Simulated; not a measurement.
# Sb2Rh2La2, a composed functional: a self-consistent calculation at fixed positions

Program: an electronic-structure code (development build), plane waves with its own PAW datasets. The cell is a known structure type with other elements put in, at an estimated volume. It was generated, and needn't be a real material.

## Input

Lengths are in Å, energies in eV and positions fractional. Keys for the starting density, mixing and convergence are left out.

```yaml
crystal:
  lattice:
    - [0.0, 4.398395, 0.0]
    - [4.398395, 0.0, 0.0]
    - [2.199198, 2.199198, -7.852402]
  atoms:
    - { symbol: Sb, position: [0.0, 0.0, 0.0] }
    - { symbol: Sb, position: [0.75, 0.25, 0.5] }
    - { symbol: Rh, position: [0.16511, 0.16511, 0.66978], spin: 1.0 }
    - { symbol: Rh, position: [0.91511, 0.41511, 0.16978], spin: 1.0 }
    - { symbol: La, position: [0.5808, 0.5808, 0.8384] }
    - { symbol: La, position: [0.3308, 0.8308, 0.3384] }
kpoints:
  mp_grid: { grid: [4, 4, 3], shift: [0, 0, 0] }
magnetization:
  spin_polarized: true
scf:
  occupations: { method: fermi_dirac, width: 0.0203 }
hamiltonian:
  pseudopotentials: { kind: paw }
  xc:
    exchange: pbe
    correlation: pbe
    exx: { coeff: 0.263, omega: 0.258 }
basis:
  ecutwfc: 420
```

## Result

- Free energy: -38304.0318 eV per cell, -6384.0053 eV per atom (its zero depends on the PAW datasets)
- Energy extrapolated to zero smearing: -38304.0297 eV per cell
- Valence electrons: 86
- k-points at the start of the run: 17
- Spin: collinear
- Total spin moment of the cell: about -0.5 μB

Electrons near each atom are the smooth valence density's integral over a sphere (radii in Å: Sb 1.40, Rh 1.40, La 1.40). The spheres may overlap, only waves up to 11 Å⁻¹ are summed, and the values aren't ionic charges. The spin moments are the program's own, from other spheres that don't overlap.

| Atom | Electrons | Spin moment, μB |
|---|---|---|
| Sb 1 | 13.37 | -0.02 |
| Sb 2 | 13.37 | -0.02 |
| Rh 3 | 16.43 | -0.12 |
| Rh 4 | 16.43 | -0.12 |
| La 5 | 8.08 | -0.02 |
| La 6 | 8.08 | -0.02 |

Long-wave Fourier components of the smooth valence density, as the integral over the cell of the density times exp(-iG·r), in electrons:

| h k l | d, Å | Re | Im |
|---|---|---|---|
| 0 1 0 | 4.235 | 4.09 | -21.2 |
| 0 1 1 | 4.235 | 4.09 | 21.2 |
| 1 0 0 | 4.235 | 21.2 | 4.09 |
| 1 0 1 | 4.235 | 21.2 | -4.09 |
| 0 0 2 | 3.926 | 2.61 | -11.6 |
| 0 1 2 | 3.368 | -6.66 | -2.05 |
| 1 0 2 | 3.368 | 2.05 | -6.66 |
| 0 1 -1 | 3.368 | -6.66 | 2.05 |
| 1 0 -1 | 3.368 | 2.05 | 6.66 |
| 1 1 2 | 2.892 | 11.0 | 24.5 |
| 1 -1 1 | 2.892 | 11.0 | 24.5 |
| 1 -1 -1 | 2.892 | 11.0 | -24.5 |
| 1 1 0 | 2.892 | 11.0 | -24.5 |
| 0 1 3 | 2.556 | 24.0 | 4.44 |

This state isn't known to be the ground state.
